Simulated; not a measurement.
# F8Co3Cs3, r2SCAN +U: a self-consistent calculation at fixed positions

Program: an electronic-structure code (development build), plane waves with its own PAW datasets. The cell is a crystal's, with a point defect. It was generated, and needn't be a real material.

## Input

Lengths are in Å, energies in eV and positions fractional. Keys for the starting density, mixing and convergence are left out.

```yaml
crystal:
  lattice:
    - [3.068599, -5.435759, 0.072503]
    - [-3.082335, 1.702119, 7.71757]
    - [-3.024283, -5.410173, 0.095932]
  atoms:
    - { symbol: F, position: [0.973003, 0.676385, 0.309538] }
    - { symbol: F, position: [0.999263, 0.689612, 0.705544] }
    - { symbol: F, position: [0.401794, 0.677567, 0.306026] }
    - { symbol: F, position: [0.993578, 0.310252, 0.718643] }
    - { symbol: F, position: [0.585674, 0.313438, 0.721793] }
    - { symbol: Co, position: [0.991401, 0.492223, 0.501471], spin: 3.0 }
    - { symbol: Cs, position: [0.994207, 0.005046, 0.00324] }
    - { symbol: F, position: [0.495916, 0.00375, 0.508905] }
    - { symbol: F, position: [0.506237, 0.993148, 0.002731] }
    - { symbol: F, position: [0.98533, 0.001821, 0.514538] }
    - { symbol: Co, position: [0.764366, 0.13852, 0.618604], spin: 3.0 }
    - { symbol: Co, position: [0.235492, 0.872324, 0.37614], spin: -3.0 }
    - { symbol: Cs, position: [0.414527, 0.649625, 0.793141] }
    - { symbol: Cs, position: [0.55805, 0.354841, 0.212341] }
kpoints:
  mp_grid: { grid: [4, 3, 4], shift: [0.5, 0.0, 0.5] }
magnetization:
  spin_polarized: true
scf:
  occupations: { method: fermi_dirac }
hamiltonian:
  pseudopotentials: { kind: paw }
  xc: r2scan
  hubbard:
    sites: [{ species: Co, l: d, u_eff: 4.95 }]
    projectors: all-electron-ortho-atomic
basis:
  ecutwfc: 500
```

## Result

- Free energy: -38938.2093 eV per cell, -2781.3007 eV per atom (its zero depends on the PAW datasets)
- Energy extrapolated to zero smearing: -38938.2091 eV per cell
- Valence electrons: 134
- k-points at the start of the run: 24
- Spin: collinear
- Total spin moment of the cell: about 2.0 μB

Electrons near each atom are the smooth valence density's integral over a sphere (radii in Å: F 0.96, Co 1.39, Cs 1.40). The spheres may overlap, only waves up to 11 Å⁻¹ are summed, and the values aren't ionic charges. The spin moments are the program's own, from other spheres that don't overlap.

| Atom | Electrons | Spin moment, μB |
|---|---|---|
| F 1 | 6.75 | -0.01 |
| F 2 | 6.76 | -0.01 |
| F 3 | 6.73 | 0.00 |
| F 4 | 6.76 | 0.02 |
| F 5 | 6.75 | 0.02 |
| Co 6 | 16.26 | 2.51 |
| Cs 7 | 6.72 | -0.01 |
| F 8 | 6.73 | -0.01 |
| F 9 | 6.76 | -0.01 |
| F 10 | 6.77 | -0.01 |
| Co 11 | 16.32 | 2.49 |
| Co 12 | 16.24 | -2.64 |
| Cs 13 | 6.70 | -0.01 |
| Cs 14 | 6.70 | -0.02 |

Long-wave Fourier components of the smooth valence density, as its integral over the cell times exp(-iG·r), in electrons:

| h k l | d, Å | Re | Im |
|---|---|---|---|
| 0 1 0 | 7.731 | 10.6 | 4.36 |
| 1 0 1 | 5.315 | -44.4 | 5.75 |
| 1 -1 0 | 5.186 | -42.4 | -5.52 |
| 0 0 1 | 5.136 | -43.0 | 7.33 |
| 1 0 0 | 4.859 | 14.9 | 1.83 |
| 0 1 1 | 4.855 | 24.7 | -3.17 |
| 1 -1 1 | 4.854 | 12.4 | -1.52 |
| 1 1 1 | 4.022 | -11.0 | -0.95 |
| 1 -2 0 | 3.908 | -10.8 | 3.38 |
| 0 1 -1 | 3.867 | -22.1 | 0.18 |
| 0 2 0 | 3.865 | 10.4 | -3.96 |
| 0 2 1 | 3.527 | 4.13 | -3.96 |
| 1 1 0 | 3.514 | 15.1 | 4.18 |
| 1 -2 1 | 3.472 | 12.4 | -1.12 |

This state isn't known to be the ground state.
